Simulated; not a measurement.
# Ca2P4In4, RPBE: a self-consistent calculation at fixed positions

Program: an electronic-structure code (development build), plane waves with its own PAW datasets. The cell is a crystal's, with a point defect. It was generated, and needn't be a real material.

## Input

Lengths are in Å, energies in eV and positions fractional. Keys for the starting density, mixing and convergence are left out.

```yaml
crystal:
  lattice:
    - [2.033744, 3.340192, 0.072759]
    - [-1.887012, 3.255476, 0.044245]
    - [0.123415, 0.292381, 16.938278]
  atoms:
    - { symbol: Ca, position: [0.98014, 0.078038, 0.515329] }
    - { symbol: Ca, position: [0.97228, 0.92935, 0.999167] }
    - { symbol: P, position: [0.663919, 0.72135, 0.329469] }
    - { symbol: In, position: [0.310087, 0.341718, 0.804672] }
    - { symbol: In, position: [0.778638, 0.635535, 0.165272] }
    - { symbol: In, position: [0.316795, 0.341521, 0.659517] }
    - { symbol: In, position: [0.322228, 0.385797, 0.415287] }
    - { symbol: P, position: [0.595854, 0.702149, 0.911672] }
    - { symbol: P, position: [0.359936, 0.344073, 0.088679] }
    - { symbol: P, position: [0.741748, 0.711156, 0.593232] }
kpoints:
  mp_grid: { grid: [5, 5, 1], shift: [0.0, 0.0, 0.5] }
magnetization:
  spin_polarized: false
scf:
  occupations: { method: gaussian, width: 0.0587 }
  lower_state_search: "off"
hamiltonian:
  pseudopotentials: { kind: paw }
  xc: rpbe
basis:
  ecutwfc: 420
```

## Result

- Free energy: -29101.6653 eV per cell, -2910.1665 eV per atom (its zero depends on the PAW datasets)
- Energy extrapolated to zero smearing: -29101.6629 eV per cell
- Valence electrons: 92
- k-points at the start of the run: 13
- Spin: not polarised

Electrons near each atom are the smooth valence density's integral over a sphere (radii in Å: Ca 1.40, P 1.39, In 1.40). The spheres may overlap, only waves up to 11 Å⁻¹ are summed, and the values aren't ionic charges.

| Atom | Electrons |
|---|---|
| Ca 1 | 8.97 |
| Ca 2 | 8.83 |
| P 3 | 4.34 |
| In 4 | 11.46 |
| In 5 | 11.51 |
| In 6 | 11.84 |
| In 7 | 11.68 |
| P 8 | 4.51 |
| P 9 | 4.77 |
| P 10 | 4.99 |

Long-wave Fourier components of the smooth valence density, as the integral over the cell of the density times exp(-iG·r), in electrons:

| h k l | d, Å | Re | Im |
|---|---|---|---|
| 0 0 1 | 16.929 | -5.14 | 4.66 |
| 0 0 2 | 8.465 | 7.09 | -5.12 |
| 0 0 3 | 5.643 | -4.97 | -8.69 |
| 0 0 4 | 4.232 | -7.80 | 6.61 |
| 1 0 0 | 3.433 | -1.18 | -9.14 |
| 0 0 5 | 3.386 | 13.9 | -0.18 |
| 1 0 1 | 3.385 | 18.0 | 5.27 |
| 1 0 -1 | 3.346 | -13.0 | 12.8 |
| 0 1 0 | 3.305 | -12.5 | -8.65 |
| 1 1 0 | 3.294 | -12.7 | 16.6 |
| 1 1 1 | 3.255 | -10.1 | -3.77 |
| 0 1 1 | 3.247 | 16.2 | 12.7 |
| 0 1 -1 | 3.240 | -10.7 | 11.3 |
| 1 0 2 | 3.215 | 21.5 | -2.44 |

This state isn't known to be the ground state.
